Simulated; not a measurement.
# TbO2, LDA +U with spin-orbit coupling: a self-consistent calculation at fixed positions

Program: an electronic-structure code (development build), plane waves with its own PAW datasets. The cell is a known structure type with other elements put in, at an estimated volume, with no exact symmetry. It was generated, and needn't be a real material.

## Input

Lengths are in Å, energies in eV and positions fractional. Keys for the starting density, mixing and convergence are left out.

```yaml
crystal:
  lattice:
    - [0.0, 2.58318459, 2.58318459]
    - [2.58318459, 0.0, 2.58318459]
    - [2.58318459, 2.58318459, 0.0]
  atoms:
    - { symbol: Tb, position: [0.003141906, 0.001442787, 0.996972705] }
    - { symbol: O, position: [0.236984481, 0.264342534, 0.251360529] }
    - { symbol: O, position: [0.746280965, 0.755147954, 0.759115871] }
kpoints:
  mp_grid: { grid: [6, 6, 6], shift: [0.0, 0.0, 0.0] }
magnetization:
  noncollinear: true
  spin_orbit: true
scf:
  occupations: { method: fermi_dirac }
hamiltonian:
  pseudopotentials: { kind: paw_fr }
  xc: lda
  hubbard:
    projectors: all-electron-ortho-atomic
    sites: [{ species: Tb, l: f, u: 5.99, j: 0.77 }]
basis:
  ecutwfc: 420
```

## Result

- Free energy: -10854.9415 eV per cell, -3618.3138 eV per atom (its zero depends on the PAW datasets)
- Energy extrapolated to zero smearing: -10854.8798 eV per cell
- Valence electrons: 31
- k-points at the start of the run: 112
- Spin: spinor wavefunctions, with every site's spin moment under 0.01 μB

Electrons near each atom are the smooth valence density's integral over a sphere (radii in Å: Tb 1.40, O 0.95). The spheres may overlap, only waves up to 11 Å⁻¹ are summed, and the values aren't ionic charges.

| Atom | Electrons |
|---|---|
| Tb 1 | 17.19 |
| O 2 | 5.67 |
| O 3 | 5.67 |

Eigenvalues of the Hubbard occupation matrices (spin and orbital together):

- Tb 1 4f: 0.01 0.01 0.01 0.01 0.03 0.03 0.97 0.97 0.99 0.99 1.00 1.00 1.00 1.00

Long-wave Fourier components of the smooth valence density, as its integral over the cell times exp(-iG·r), in electrons:

| h k l | d, Å | Re | Im |
|---|---|---|---|
| 0 0 1 | 2.983 | 11.7 | 0.21 |
| 0 1 0 | 2.983 | 11.3 | -0.09 |
| 1 0 0 | 2.983 | 11.8 | -0.21 |
| 1 1 1 | 2.983 | 11.3 | -0.10 |
| 0 1 1 | 2.583 | 2.16 | 0.86 |
| 1 0 1 | 2.583 | 2.11 | -0.17 |
| 1 1 0 | 2.583 | 2.12 | -0.22 |
| 1 2 1 | 1.827 | 11.9 | -0.67 |
| 2 1 1 | 1.827 | 11.8 | -0.14 |
| 0 1 -1 | 1.827 | 11.9 | -0.33 |
| 1 0 -1 | 1.827 | 11.8 | 0.20 |
| 1 1 2 | 1.827 | 11.8 | -0.33 |
| 1 -1 0 | 1.827 | 11.8 | 0.53 |
| 0 1 2 | 1.558 | 4.85 | 0.14 |

A later search on this cell and these settings reached a lower state, so the state above isn't the ground state. An open f shell has many self-consistent states, and a run often ends in a higher one.
